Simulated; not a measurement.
# BaTiO3, HSE06: a self-consistent calculation at fixed positions

Program: an electronic-structure code (development build), plane waves with its own PAW datasets. The cell is strained, with displaced atoms. It was generated, and needn't be a real material.

## Input

Lengths are in Å, energies in eV and positions fractional. Keys for the starting density, mixing and convergence are left out.

```yaml
crystal:
  lattice:
    - [4.06503, -0.010467, -0.012819]
    - [0.000956, 4.010813, -0.023445]
    - [-0.001425, -0.012198, 4.102539]
  atoms:
    - { symbol: Ba, position: [0.987239, 0.005728, 0.999468], spin: 0.0 }
    - { symbol: Ti, position: [0.482483, 0.486998, 0.479197], spin: 1.0 }
    - { symbol: O, position: [0.499973, 0.513946, 0.016362], spin: 0.0 }
    - { symbol: O, position: [0.006843, 0.499107, 0.510057], spin: 0.0 }
    - { symbol: O, position: [0.503429, 0.005335, 0.510119], spin: 0.0 }
kpoints:
  mp_grid: { grid: [3, 3, 3], shift: [0, 0, 0] }
magnetization:
  spin_polarized: true
scf:
  occupations: { method: fermi_dirac, width: 0.0186 }
hamiltonian:
  pseudopotentials: { kind: paw }
  xc: hse06
basis:
  ecutwfc: 420
```

## Result

The hybrid ran on the mesh above. Its free energy and density were then corrected to a 5×5×5 mesh, by adding the change that a PBE run showed between the two meshes.

- Free energy: -10163.3922 eV per cell, -2032.6784 eV per atom (its zero depends on the PAW datasets)
- Valence electrons: 40
- k-points at the start of the run: 14
- Spin: collinear, with every site's spin moment under 0.01 μB

Electrons near each atom are the smooth valence density's integral over a sphere (radii in Å: Ba 1.40, Ti 1.40, O 0.95). The spheres may overlap, only waves up to 11 Å⁻¹ are summed, and the values aren't ionic charges.

| Atom | Electrons |
|---|---|
| Ba 1 | 7.40 |
| Ti 2 | 11.53 |
| O 3 | 5.72 |
| O 4 | 5.72 |
| O 5 | 5.73 |

Long-wave Fourier components of the smooth valence density, as its integral over the cell times exp(-iG·r), in electrons:

| h k l | d, Å | Re | Im |
|---|---|---|---|
| 0 0 1 | 4.102 | -8.44 | -1.01 |
| 1 0 0 | 4.065 | -8.46 | -0.65 |
| 0 1 0 | 4.011 | -8.44 | -0.65 |
| 1 0 -1 | 2.893 | 5.62 | -0.27 |
| 1 0 1 | 2.882 | 5.41 | 2.50 |
| 0 1 -1 | 2.881 | 5.55 | -0.37 |
| 1 -1 0 | 2.858 | 5.47 | 1.11 |
| 0 1 1 | 2.855 | 5.45 | 2.39 |
| 1 1 0 | 2.852 | 5.36 | 1.49 |
| 1 1 -1 | 2.351 | 7.37 | -0.09 |
| 1 -1 1 | 2.349 | 7.38 | -1.37 |
| 1 -1 -1 | 2.341 | 7.23 | 1.85 |
| 1 1 1 | 2.332 | 7.42 | -3.27 |
| 0 0 2 | 2.051 | 15.1 | -0.20 |

This state isn't known to be the ground state. A hybrid can settle in a wrong state on a partly filled d or f shell, so these values are doubtful.
